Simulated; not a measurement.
# KCdF6, BLYP: a self-consistent calculation at fixed positions

Program: an electronic-structure code (development build), plane waves with its own PAW datasets. The cell is a known structure type with other elements put in, then strained and with its atoms displaced. It was generated, and needn't be a real material.

## Input

Lengths are in Å, energies in eV and positions fractional. Keys for the starting density, mixing and convergence are left out.

```yaml
crystal:
  lattice:
    - [3.962281, 2.268153, 2.573107]
    - [-3.943071, 2.250701, 2.559066]
    - [-0.005509, -4.54879, 2.592654]
  atoms:
    - { symbol: K, position: [0.511896, 0.53023, 0.544453] }
    - { symbol: Cd, position: [0.008128, 0.001195, 0.979712] }
    - { symbol: F, position: [0.275174, 0.280072, 0.943852] }
    - { symbol: F, position: [0.926256, 0.273867, 0.282225] }
    - { symbol: F, position: [0.255309, 0.932123, 0.288047] }
    - { symbol: F, position: [0.019729, 0.697307, 0.708249] }
    - { symbol: F, position: [0.744801, 0.721517, 0.032705] }
    - { symbol: F, position: [0.707822, 0.016889, 0.723023] }
kpoints:
  mp_grid: { grid: [4, 4, 4], shift: [0.0, 0.5, 0.5] }
magnetization:
  spin_polarized: false
scf:
  occupations: { method: gaussian, width: 0.1213 }
  lower_state_search: "off"
hamiltonian:
  pseudopotentials: { kind: paw }
  xc: blyp
basis:
  ecutwfc: 420
```

## Result

- Free energy: -14671.9027 eV per cell, -1833.9878 eV per atom (its zero depends on the PAW datasets)
- Energy extrapolated to zero smearing: -14671.8698 eV per cell
- Valence electrons: 71
- k-points at the start of the run: 32
- Spin: not polarised

Electrons near each atom are the smooth valence density's integral over a sphere (radii in Å: K 1.40, Cd 1.40, F 0.96). The spheres may overlap, only waves up to 11 Å⁻¹ are summed, and the values aren't ionic charges.

| Atom | Electrons |
|---|---|
| K 1 | 7.80 |
| Cd 2 | 19.40 |
| F 3 | 6.61 |
| F 4 | 6.52 |
| F 5 | 6.55 |
| F 6 | 6.59 |
| F 7 | 6.59 |
| F 8 | 6.60 |

Long-wave Fourier components of the smooth valence density, as its integral over the cell times exp(-iG·r), in electrons:

| h k l | d, Å | Re | Im |
|---|---|---|---|
| 0 0 1 | 5.127 | 16.7 | 4.95 |
| 1 0 0 | 5.123 | 18.9 | 1.62 |
| 0 1 0 | 5.096 | 16.8 | 2.91 |
| 1 -1 0 | 3.953 | 22.3 | -0.92 |
| 1 0 -1 | 3.944 | 22.6 | 0.11 |
| 0 1 -1 | 3.929 | 22.5 | -1.40 |
| 1 0 1 | 3.371 | 11.3 | -1.58 |
| 0 1 1 | 3.365 | 10.6 | -1.93 |
| 1 1 0 | 3.348 | 10.3 | -0.92 |
| 1 -1 -1 | 3.132 | 22.0 | -6.28 |
| 1 -1 1 | 3.129 | 20.1 | 4.05 |
| 1 1 -1 | 3.106 | 19.0 | 4.34 |
| 1 1 1 | 2.575 | -20.7 | -2.17 |
| 0 0 2 | 2.564 | 5.42 | 2.03 |

This state isn't known to be the ground state.
